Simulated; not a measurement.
# MnNaRb2F6, PBEsol: a self-consistent calculation at fixed positions

Program: an electronic-structure code (development build), plane waves with its own PAW datasets. The cell is a known structure type with other elements put in, at an estimated volume. It was generated, and needn't be a real material.

## Input

Lengths are in Å, energies in eV and positions fractional. Keys for the starting density, mixing and convergence are left out.

```yaml
crystal:
  lattice:
    - [0.0, 4.25898161, 4.25898161]
    - [4.25898161, 0.0, 4.25898161]
    - [4.25898161, 4.25898161, 0.0]
  atoms:
    - { symbol: Mn, position: [0.0, 0.0, 0.0], spin: 4.0 }
    - { symbol: Na, position: [0.5, 0.5, 0.5] }
    - { symbol: Rb, position: [0.25, 0.25, 0.25] }
    - { symbol: Rb, position: [0.75, 0.75, 0.75] }
    - { symbol: F, position: [0.771191591, 0.228808409, 0.228808409] }
    - { symbol: F, position: [0.228808409, 0.771191591, 0.771191591] }
    - { symbol: F, position: [0.228808409, 0.771191591, 0.228808409] }
    - { symbol: F, position: [0.771191591, 0.228808409, 0.771191591] }
    - { symbol: F, position: [0.228808409, 0.228808409, 0.771191591] }
    - { symbol: F, position: [0.771191591, 0.771191591, 0.228808409] }
kpoints:
  mp_grid: { grid: [4, 4, 4], shift: [0.0, 0.0, 0.0] }
magnetization:
  spin_polarized: true
scf:
  occupations: { method: fermi_dirac, width: 0.0915 }
hamiltonian:
  pseudopotentials: { kind: paw }
  xc: pbesol
basis:
  ecutwfc: 420
```

## Result

- Free energy: -16591.4935 eV per cell, -1659.1493 eV per atom (its zero depends on the PAW datasets)
- Energy extrapolated to zero smearing: -16591.4374 eV per cell
- Valence electrons: 84
- k-points at the start of the run: 8
- Spin: collinear
- Total spin moment of the cell: about 4.0 μB

Electrons near each atom are the smooth valence density's integral over a sphere (radii in Å: Mn 1.40, Na 1.40, Rb 1.40, F 0.96). The spheres may overlap, only waves up to 11 Å⁻¹ are summed, and the values aren't ionic charges. The spin moments are the program's own, from other spheres that don't overlap.

| Atom | Electrons | Spin moment, μB |
|---|---|---|
| Mn 1 | 15.03 | 3.26 |
| Na 2 | 8.39 | 0.00 |
| Rb 3 | 7.46 | 0.00 |
| Rb 4 | 7.46 | 0.00 |
| F 5 | 6.70 | 0.04 |
| F 6 | 6.70 | 0.04 |
| F 7 | 6.70 | 0.04 |
| F 8 | 6.70 | 0.04 |
| F 9 | 6.70 | 0.04 |
| F 10 | 6.70 | 0.04 |

Long-wave Fourier components of the smooth valence density, as the integral over the cell of the density times exp(-iG·r), in electrons:

| h k l | d, Å | Re | Im |
|---|---|---|---|
| 0 0 1 | 4.918 | 9.96 | 0.00 |
| 0 1 0 | 4.918 | 9.96 | 0.00 |
| 1 0 0 | 4.918 | 9.96 | 0.00 |
| 1 1 1 | 4.918 | 9.96 | 0.00 |
| 0 1 1 | 4.259 | 20.7 | 0.00 |
| 1 0 1 | 4.259 | 20.7 | 0.00 |
| 1 1 0 | 4.259 | 20.7 | 0.00 |
| 0 1 -1 | 3.012 | 15.0 | 0.00 |
| 1 0 -1 | 3.012 | 15.0 | 0.00 |
| 1 1 2 | 3.012 | 15.0 | 0.00 |
| 1 2 1 | 3.012 | 15.0 | 0.00 |
| 1 -1 0 | 3.012 | 15.0 | 0.00 |
| 2 1 1 | 3.012 | 15.0 | 0.00 |
| 0 1 2 | 2.568 | 1.77 | 0.00 |

This state isn't known to be the ground state.
